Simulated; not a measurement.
# Na2SO4F, a composed functional: a self-consistent calculation at fixed positions

Program: an electronic-structure code (development build), plane waves with its own PAW datasets. The cell is a crystal's, with a point defect. It was generated, and needn't be a real material.

## Input

Lengths are in Å, energies in eV and positions fractional. Keys for the starting density, mixing and convergence are left out.

```yaml
crystal:
  lattice:
    - [5.039743, -0.117216, 0.071835]
    - [-0.275464, 4.900187, 0.152733]
    - [-0.082744, -0.000206, 4.893149]
  atoms:
    - { symbol: Na, position: [0.002285, 0.511062, 0.499867] }
    - { symbol: Na, position: [0.527083, 0.991998, 0.509166] }
    - { symbol: S, position: [0.518459, 0.479272, 0.474424] }
    - { symbol: O, position: [0.333607, 0.324647, 0.338305] }
    - { symbol: O, position: [0.666527, 0.679891, 0.340562] }
    - { symbol: O, position: [0.337262, 0.663485, 0.696825] }
    - { symbol: O, position: [0.668555, 0.322019, 0.685532] }
    - { symbol: F, position: [0.980507, 0.011332, 0.010647] }
kpoints:
  mp_grid: { grid: [4, 4, 4], shift: [0.5, 0.0, 0.0] }
magnetization:
  spin_polarized: false
scf:
  occupations: { method: fermi_dirac }
  lower_state_search: "off"
hamiltonian:
  pseudopotentials: { kind: paw }
  xc:
    exchange: { pbe: { weight: 1.0, kappa: 1.098, mu: 0.1984 } }
    correlation: pbesol
basis:
  ecutwfc: 420
```

## Result

- Free energy: -6950.5679 eV per cell, -868.8210 eV per atom (its zero depends on the PAW datasets)
- Energy extrapolated to zero smearing: -6950.4266 eV per cell
- Valence electrons: 55
- k-points at the start of the run: 32
- Spin: not polarised

Electrons near each atom are the smooth valence density's integral over a sphere (radii in Å: Na 1.40, S 1.32, O 0.95, F 0.96). The spheres may overlap, only waves up to 11 Å⁻¹ are summed, and the values aren't ionic charges.

| Atom | Electrons |
|---|---|
| Na 1 | 8.96 |
| Na 2 | 9.33 |
| S 3 | 10.82 |
| O 4 | 6.16 |
| O 5 | 6.19 |
| O 6 | 5.64 |
| O 7 | 5.92 |
| F 8 | 6.48 |

Long-wave Fourier components of the smooth valence density, as its integral over the cell times exp(-iG·r), in electrons:

| h k l | d, Å | Re | Im |
|---|---|---|---|
| 1 0 0 | 5.026 | -8.51 | 2.55 |
| 0 1 0 | 4.893 | -7.46 | -0.21 |
| 0 0 1 | 4.891 | -22.5 | 0.44 |
| 1 -1 0 | 3.652 | -0.50 | 2.04 |
| 0 1 1 | 3.516 | 12.7 | -0.86 |
| 1 0 -1 | 3.506 | 13.0 | -0.29 |
| 1 0 1 | 3.505 | 13.0 | -1.90 |
| 0 1 -1 | 3.405 | 12.4 | -0.35 |
| 1 1 0 | 3.375 | -1.17 | 2.08 |
| 1 -1 -1 | 2.961 | 13.6 | 13.6 |
| 1 -1 1 | 2.894 | 12.8 | -12.2 |
| 1 1 1 | 2.807 | 15.4 | 9.84 |
| 1 1 -1 | 2.750 | 15.6 | -12.0 |
| 2 0 0 | 2.513 | 10.5 | -1.33 |

This state isn't known to be the ground state.
